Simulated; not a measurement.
# Cs2ISe2O6, PBE: a self-consistent calculation at fixed positions

Program: an electronic-structure code (development build), plane waves with its own PAW datasets. The cell is a known structure type with other elements put in, at an estimated volume. It was generated, and needn't be a real material.

## Input

Lengths are in Å, energies in eV and positions fractional. Keys for the starting density, mixing and convergence are left out.

```yaml
crystal:
  lattice:
    - [5.934132, 0.0, 0.0]
    - [-2.967066, 5.139115, 0.0]
    - [-2.967066, 1.713038, 7.063047]
  atoms:
    - { symbol: Cs, position: [0.80169, 0.19831, 0.40497] }
    - { symbol: Cs, position: [0.19831, 0.80169, 0.59503] }
    - { symbol: I, position: [0.0, 0.0, 0.0] }
    - { symbol: Se, position: [0.63057, 0.36943, 0.89161] }
    - { symbol: Se, position: [0.36943, 0.63057, 0.10839] }
    - { symbol: O, position: [0.74897, 0.25103, 0.78901] }
    - { symbol: O, position: [0.74897, 0.70893, 0.78901] }
    - { symbol: O, position: [0.29107, 0.25103, 0.78901] }
    - { symbol: O, position: [0.25103, 0.74897, 0.21099] }
    - { symbol: O, position: [0.70893, 0.74897, 0.21099] }
    - { symbol: O, position: [0.25103, 0.29107, 0.21099] }
kpoints:
  mp_grid: { grid: [4, 4, 3], shift: [0.0, 0.0, 0.0] }
magnetization:
  spin_polarized: false
scf:
  occupations: { method: methfessel_paxton, width: 0.2223 }
  lower_state_search: "off"
hamiltonian:
  pseudopotentials: { kind: paw }
  xc: pbe
basis:
  ecutwfc: 420
```

## Result

- Free energy: -33190.0114 eV per cell, -3017.2738 eV per atom (its zero depends on the PAW datasets)
- Energy extrapolated to zero smearing: -33190.0043 eV per cell
- Valence electrons: 103
- k-points at the start of the run: 17
- Spin: not polarised

Electrons near each atom are the smooth valence density's integral over a sphere (radii in Å: Cs 1.40, I 1.40, Se 1.40, O 0.95). The spheres may overlap, only waves up to 11 Å⁻¹ are summed, and the values aren't ionic charges.

| Atom | Electrons |
|---|---|
| Cs 1 | 6.71 |
| Cs 2 | 6.71 |
| I 3 | 14.96 |
| Se 4 | 16.60 |
| Se 5 | 16.60 |
| O 6 | 5.69 |
| O 7 | 5.69 |
| O 8 | 5.69 |
| O 9 | 5.69 |
| O 10 | 5.69 |
| O 11 | 5.69 |

Long-wave Fourier components of the smooth valence density, as its integral over the cell times exp(-iG·r), in electrons:

| h k l | d, Å | Re | Im |
|---|---|---|---|
| 0 0 1 | 7.063 | 34.3 | 0.00 |
| 0 1 0 | 4.994 | -3.89 | 0.00 |
| 1 0 0 | 4.994 | -3.89 | 0.00 |
| 1 -1 -1 | 4.994 | -3.91 | 0.00 |
| 0 1 1 | 4.624 | 12.8 | 0.00 |
| 1 0 -1 | 4.624 | 12.8 | 0.00 |
| 1 -1 0 | 4.624 | 12.8 | 0.00 |
| 0 1 -1 | 3.689 | -20.1 | 0.00 |
| 1 0 1 | 3.689 | -20.1 | 0.00 |
| 1 -1 -2 | 3.689 | -20.1 | 0.00 |
| 0 0 2 | 3.531 | -6.73 | 0.00 |
| 0 1 2 | 3.270 | 37.2 | 0.00 |
| 1 0 -2 | 3.270 | 37.2 | 0.00 |
| 1 -1 1 | 3.270 | 37.2 | 0.00 |

This state isn't known to be the ground state.
